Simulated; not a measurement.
# Mn4K4P4, PBE: a self-consistent calculation at fixed positions

Program: an electronic-structure code (development build), plane waves with its own PAW datasets. The cell is strained, with displaced atoms. It was generated, and needn't be a real material.

## Input

Lengths are in Å, energies in eV and positions fractional. Keys for the starting density, mixing and convergence are left out.

```yaml
crystal:
  lattice:
    - [8.609085, 0.077515, 0.023622]
    - [0.038757, 4.353329, 0.009523]
    - [4.325727, 0.055839, 7.874056]
  atoms:
    - { symbol: Mn, position: [0.038294, 0.050264, 0.98228] }
    - { symbol: Mn, position: [0.53165, 0.098475, 0.005215] }
    - { symbol: Mn, position: [0.287738, 0.477537, 0.002989] }
    - { symbol: Mn, position: [0.736525, 0.477155, 0.037312] }
    - { symbol: K, position: [0.424482, 0.965002, 0.674928] }
    - { symbol: K, position: [0.976983, 0.013742, 0.615003] }
    - { symbol: K, position: [0.330909, 0.446137, 0.344136] }
    - { symbol: K, position: [0.836379, 0.620588, 0.378584] }
    - { symbol: P, position: [0.156243, 0.988087, 0.149015] }
    - { symbol: P, position: [0.621466, 0.031526, 0.199423] }
    - { symbol: P, position: [0.059334, 0.523424, 0.810711] }
    - { symbol: P, position: [0.61819, 0.525451, 0.782025] }
kpoints:
  mp_grid: { grid: [3, 4, 3], shift: [0.0, 0.5, 0.0] }
magnetization:
  spin_polarized: false
scf:
  occupations: { method: fermi_dirac }
  lower_state_search: "off"
hamiltonian:
  pseudopotentials: { kind: paw }
  xc: pbe
basis:
  ecutwfc: 420
```

## Result

- Free energy: -24766.0251 eV per cell, -2063.8354 eV per atom (its zero depends on the PAW datasets)
- Energy extrapolated to zero smearing: -24765.7231 eV per cell
- Valence electrons: 116
- k-points at the start of the run: 18
- Spin: not polarised

Electrons near each atom are the smooth valence density's integral over a sphere (radii in Å: Mn 1.40, K 1.40, P 1.39). The spheres may overlap, only waves up to 11 Å⁻¹ are summed, and the values aren't ionic charges.

| Atom | Electrons |
|---|---|
| Mn 1 | 14.32 |
| Mn 2 | 14.36 |
| Mn 3 | 14.20 |
| Mn 4 | 14.25 |
| K 5 | 7.89 |
| K 6 | 7.87 |
| K 7 | 7.92 |
| K 8 | 7.86 |
| P 9 | 4.59 |
| P 10 | 4.56 |
| P 11 | 4.32 |
| P 12 | 4.29 |

Long-wave Fourier components of the smooth valence density, as its integral over the cell times exp(-iG·r), in electrons:

| h k l | d, Å | Re | Im |
|---|---|---|---|
| 0 0 1 | 7.862 | 42.7 | -1.47 |
| 1 0 1 | 7.568 | -3.42 | 1.19 |
| 1 0 0 | 7.534 | -3.51 | -2.10 |
| 1 0 2 | 4.487 | 5.65 | 4.28 |
| 1 0 -1 | 4.466 | -9.20 | -4.42 |
| 0 1 0 | 4.353 | -0.72 | -10.9 |
| 2 0 1 | 4.304 | -0.14 | -2.50 |
| 0 0 2 | 3.931 | 32.8 | -4.66 |
| 0 1 1 | 3.815 | -3.24 | -4.78 |
| 1 1 1 | 3.803 | 13.7 | 5.14 |
| 0 1 -1 | 3.801 | -1.17 | -26.7 |
| 1 1 0 | 3.791 | 1.80 | 2.82 |
| 2 0 2 | 3.784 | -7.38 | -8.66 |
| 2 0 0 | 3.767 | 3.80 | 0.76 |

This state isn't known to be the ground state.
